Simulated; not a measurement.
# Cs2Cl6Cr2, PBE +U: a self-consistent calculation at fixed positions

Program: an electronic-structure code (development build), plane waves with its own PAW datasets. The cell is a known structure type with other elements put in, at an estimated volume. It was generated, and needn't be a real material.

## Input

Lengths are in Å, energies in eV and positions fractional. Keys for the starting density, mixing and convergence are left out.

```yaml
crystal:
  lattice:
    - [7.3690015, 0.0, 0.0]
    - [-3.68450125, 6.38174679, 0.0]
    - [0.0, 0.0, 6.30503814]
  atoms:
    - { symbol: Cs, position: [0.6667, 0.3333, 0.25] }
    - { symbol: Cs, position: [0.3334, 0.6667, 0.75] }
    - { symbol: Cl, position: [0.1667, 0.8333, 0.25] }
    - { symbol: Cl, position: [0.3334, 0.1667, 0.75] }
    - { symbol: Cl, position: [0.1667, 0.3334, 0.25] }
    - { symbol: Cl, position: [0.8333, 0.1667, 0.75] }
    - { symbol: Cl, position: [0.6666, 0.8333, 0.25] }
    - { symbol: Cl, position: [0.8333, 0.6666, 0.75] }
    - { symbol: Cr, position: [0.0, 0.0, 0.0], spin: 3.0 }
    - { symbol: Cr, position: [0.0, 0.0, 0.5], spin: 3.0 }
kpoints:
  mp_grid: { grid: [3, 3, 3], shift: [0.0, 0.0, 0.5] }
magnetization:
  spin_polarized: true
scf:
  occupations: { method: fermi_dirac }
  lower_state_search: full
hamiltonian:
  pseudopotentials: { kind: paw }
  xc: pbe
  hubbard:
    projectors: all-electron-ortho-atomic
    sites:
      - { species: Cr, l: d, u_eff: 6.4 }
      - { species: Cl, l: p, u_eff: 0.0 }
    v: [{ species: [Cr, Cl], l: [d, p], v: 0.68, r_cut: 3.178 }]
basis:
  ecutwfc: 420
```

## Result

- Free energy: -24584.4959 eV per cell, -2458.4496 eV per atom (its zero depends on the PAW datasets)
- Energy extrapolated to zero smearing: -24584.4959 eV per cell
- Valence electrons: 88
- k-points at the start of the run: 14 (the crystal's symmetry wasn't imposed)
- Spin: collinear
- Total spin moment of the cell: about 0.0 μB

Electrons near each atom are the smooth valence density's integral over a sphere (radii in Å: Cs 1.40, Cl 1.28, Cr 1.40). The spheres may overlap, only waves up to 11 Å⁻¹ are summed, and the values aren't ionic charges. The spin moments are the program's own, from other spheres that don't overlap.

| Atom | Electrons | Spin moment, μB |
|---|---|---|
| Cs 1 | 6.68 | 0.00 |
| Cs 2 | 6.68 | 0.00 |
| Cl 3 | 6.21 | 0.04 |
| Cl 4 | 6.21 | 0.00 |
| Cl 5 | 6.21 | -0.04 |
| Cl 6 | 6.21 | 0.04 |
| Cl 7 | 6.21 | 0.00 |
| Cl 8 | 6.21 | -0.04 |
| Cr 9 | 12.67 | 3.64 |
| Cr 10 | 12.67 | -3.64 |

Long-wave Fourier components of the smooth valence density, as its integral over the cell times exp(-iG·r), in electrons:

| h k l | d, Å | Re | Im |
|---|---|---|---|
| 0 1 0 | 6.382 | 24.1 | 0.00 |
| 1 -1 0 | 6.382 | 24.1 | 0.00 |
| 1 0 0 | 6.382 | 24.1 | 0.00 |
| 0 1 1 | 4.485 | -0.07 | 0.00 |
| 0 1 -1 | 4.485 | 0.06 | 0.00 |
| 1 -1 1 | 4.485 | -0.06 | 0.00 |
| 1 -1 -1 | 4.485 | 0.07 | 0.00 |
| 1 0 1 | 4.485 | 0.12 | 0.00 |
| 1 0 -1 | 4.485 | -0.12 | 0.00 |
| 1 -2 0 | 3.684 | 20.1 | 0.00 |
| 1 1 0 | 3.684 | 20.0 | 0.00 |
| 2 -1 0 | 3.684 | 20.0 | -0.01 |
| 0 2 0 | 3.191 | 4.40 | 0.00 |
| 2 -2 0 | 3.191 | 4.40 | 0.00 |

This state isn't known to be the ground state.
